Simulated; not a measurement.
# F6KVCs2, PBEsol +U: a self-consistent calculation at fixed positions

Program: an electronic-structure code (development build), plane waves with its own PAW datasets. The cell is strained, with displaced atoms. It was generated, and needn't be a real material.

## Input

Lengths are in Å, energies in eV and positions fractional. Keys for the starting density, mixing and convergence are left out.

```yaml
crystal:
  lattice:
    - [-0.019694, 4.552471, 4.542404]
    - [4.494901, -0.009998, 4.532708]
    - [4.471147, 4.519021, 0.013756]
  atoms:
    - { symbol: F, position: [0.785107, 0.225295, 0.210973] }
    - { symbol: F, position: [0.214086, 0.771561, 0.209308] }
    - { symbol: F, position: [0.224564, 0.781434, 0.776667] }
    - { symbol: F, position: [0.783216, 0.211565, 0.784292] }
    - { symbol: F, position: [0.216977, 0.209001, 0.785686] }
    - { symbol: F, position: [0.78804, 0.788563, 0.216057] }
    - { symbol: K, position: [0.489703, 0.496132, 0.514377] }
    - { symbol: V, position: [0.995783, 0.000292, 0.009963] }
    - { symbol: Cs, position: [0.256896, 0.251805, 0.242617] }
    - { symbol: Cs, position: [0.760567, 0.743716, 0.746648] }
kpoints:
  mp_grid: { grid: [4, 4, 4], shift: [0.0, 0.0, 0.5] }
magnetization:
  spin_polarized: false
scf:
  occupations: { method: fermi_dirac }
  lower_state_search: "off"
hamiltonian:
  pseudopotentials: { kind: paw }
  xc: pbesol
  hubbard:
    projectors: all-electron-ortho-atomic
    sites: [{ species: V, l: d, u_eff: 6.66 }]
basis:
  ecutwfc: 420
```

## Result

- Free energy: -20382.5670 eV per cell, -2038.2567 eV per atom (its zero depends on the PAW datasets)
- Energy extrapolated to zero smearing: -20382.5670 eV per cell
- Valence electrons: 82
- k-points at the start of the run: 32
- Spin: not polarised

Electrons near each atom are the smooth valence density's integral over a sphere (radii in Å: F 0.96, K 1.40, V 1.40, Cs 1.40). The spheres may overlap, only waves up to 11 Å⁻¹ are summed, and the values aren't ionic charges.

| Atom | Electrons |
|---|---|
| F 1 | 6.73 |
| F 2 | 6.73 |
| F 3 | 6.70 |
| F 4 | 6.71 |
| F 5 | 6.72 |
| F 6 | 6.72 |
| K 7 | 7.90 |
| V 8 | 12.89 |
| Cs 9 | 6.69 |
| Cs 10 | 6.69 |

Eigenvalues of the Hubbard occupation matrices (for one spin):

- V 8 3d: 0.08 0.08 0.17 0.20 0.99

Long-wave Fourier components of the smooth valence density, as its integral over the cell times exp(-iG·r), in electrons:

| h k l | d, Å | Re | Im |
|---|---|---|---|
| 1 0 0 | 5.245 | 11.9 | -0.30 |
| 0 1 0 | 5.230 | 11.3 | -0.09 |
| 1 1 1 | 5.214 | 12.8 | -0.16 |
| 0 0 1 | 5.193 | 12.3 | 0.18 |
| 1 0 1 | 4.540 | 20.1 | -0.80 |
| 1 1 0 | 4.531 | 20.4 | 1.50 |
| 0 1 1 | 4.493 | 19.7 | -0.84 |
| 2 1 1 | 3.216 | 11.8 | -1.29 |
| 1 -1 0 | 3.209 | 10.8 | 0.28 |
| 0 1 -1 | 3.199 | 11.5 | -0.17 |
| 1 2 1 | 3.192 | 11.2 | 1.79 |
| 1 0 -1 | 3.189 | 11.1 | 1.70 |
| 1 1 2 | 3.178 | 11.2 | -2.66 |
| 2 0 1 | 2.746 | 0.36 | -0.62 |

This state isn't known to be the ground state.
